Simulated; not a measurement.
# K2PdCl6, r2SCAN: a self-consistent calculation at fixed positions

Program: an electronic-structure code (development build), plane waves with its own PAW datasets. The cell is a known structure type with other elements put in, at an estimated volume. It was generated, and needn't be a real material.

## Input

Lengths are in Å, energies in eV and positions fractional. Keys for the starting density, mixing and convergence are left out.

```yaml
crystal:
  lattice:
    - [0.0, 4.80451473, 4.80451473]
    - [4.80451473, 0.0, 4.80451473]
    - [4.80451473, 4.80451473, 0.0]
  atoms:
    - { symbol: K, position: [0.25, 0.25, 0.25] }
    - { symbol: K, position: [0.75, 0.75, 0.75] }
    - { symbol: Pd, position: [0.0, 0.0, 0.0] }
    - { symbol: Cl, position: [0.76257, 0.23743, 0.23743] }
    - { symbol: Cl, position: [0.23743, 0.76257, 0.23743] }
    - { symbol: Cl, position: [0.23743, 0.76257, 0.76257] }
    - { symbol: Cl, position: [0.76257, 0.23743, 0.76257] }
    - { symbol: Cl, position: [0.23743, 0.23743, 0.76257] }
    - { symbol: Cl, position: [0.76257, 0.76257, 0.23743] }
kpoints:
  mp_grid: { grid: [3, 3, 3], shift: [0.0, 0.0, 0.0] }
magnetization:
  spin_polarized: false
scf:
  occupations: { method: tetrahedron }
  lower_state_search: "off"
hamiltonian:
  pseudopotentials: { kind: paw }
  xc: r2scan
basis:
  ecutwfc: 500
```

## Result

- Free energy: -16584.2973 eV per cell, -1842.6997 eV per atom (its zero depends on the PAW datasets)
- Valence electrons: 78
- k-points at the start of the run: 4
- Spin: not polarised

Electrons near each atom are the smooth valence density's integral over a sphere (radii in Å: K 1.40, Pd 1.40, Cl 1.28). The spheres may overlap, only waves up to 11 Å⁻¹ are summed, and the values aren't ionic charges.

| Atom | Electrons |
|---|---|
| K 1 | 7.80 |
| K 2 | 7.80 |
| Pd 3 | 17.69 |
| Cl 4 | 6.24 |
| Cl 5 | 6.24 |
| Cl 6 | 6.24 |
| Cl 7 | 6.24 |
| Cl 8 | 6.24 |
| Cl 9 | 6.24 |

Long-wave Fourier components of the smooth valence density, as its integral over the cell times exp(-iG·r), in electrons:

| h k l | d, Å | Re | Im |
|---|---|---|---|
| 0 0 1 | 5.548 | 18.2 | 0.00 |
| 0 1 0 | 5.548 | 18.2 | 0.00 |
| 1 0 0 | 5.548 | 18.2 | 0.00 |
| 1 1 1 | 5.548 | 18.2 | 0.00 |
| 0 1 1 | 4.804 | 11.9 | 0.00 |
| 1 0 1 | 4.804 | 11.9 | 0.00 |
| 1 1 0 | 4.804 | 11.9 | 0.00 |
| 0 1 -1 | 3.397 | 15.5 | 0.00 |
| 1 0 -1 | 3.397 | 15.5 | 0.00 |
| 1 1 2 | 3.397 | 15.5 | 0.00 |
| 1 2 1 | 3.397 | 15.5 | 0.00 |
| 1 -1 0 | 3.397 | 15.5 | 0.00 |
| 2 1 1 | 3.397 | 15.5 | 0.00 |
| 0 1 2 | 2.897 | 10.6 | 0.00 |

This state isn't known to be the ground state.
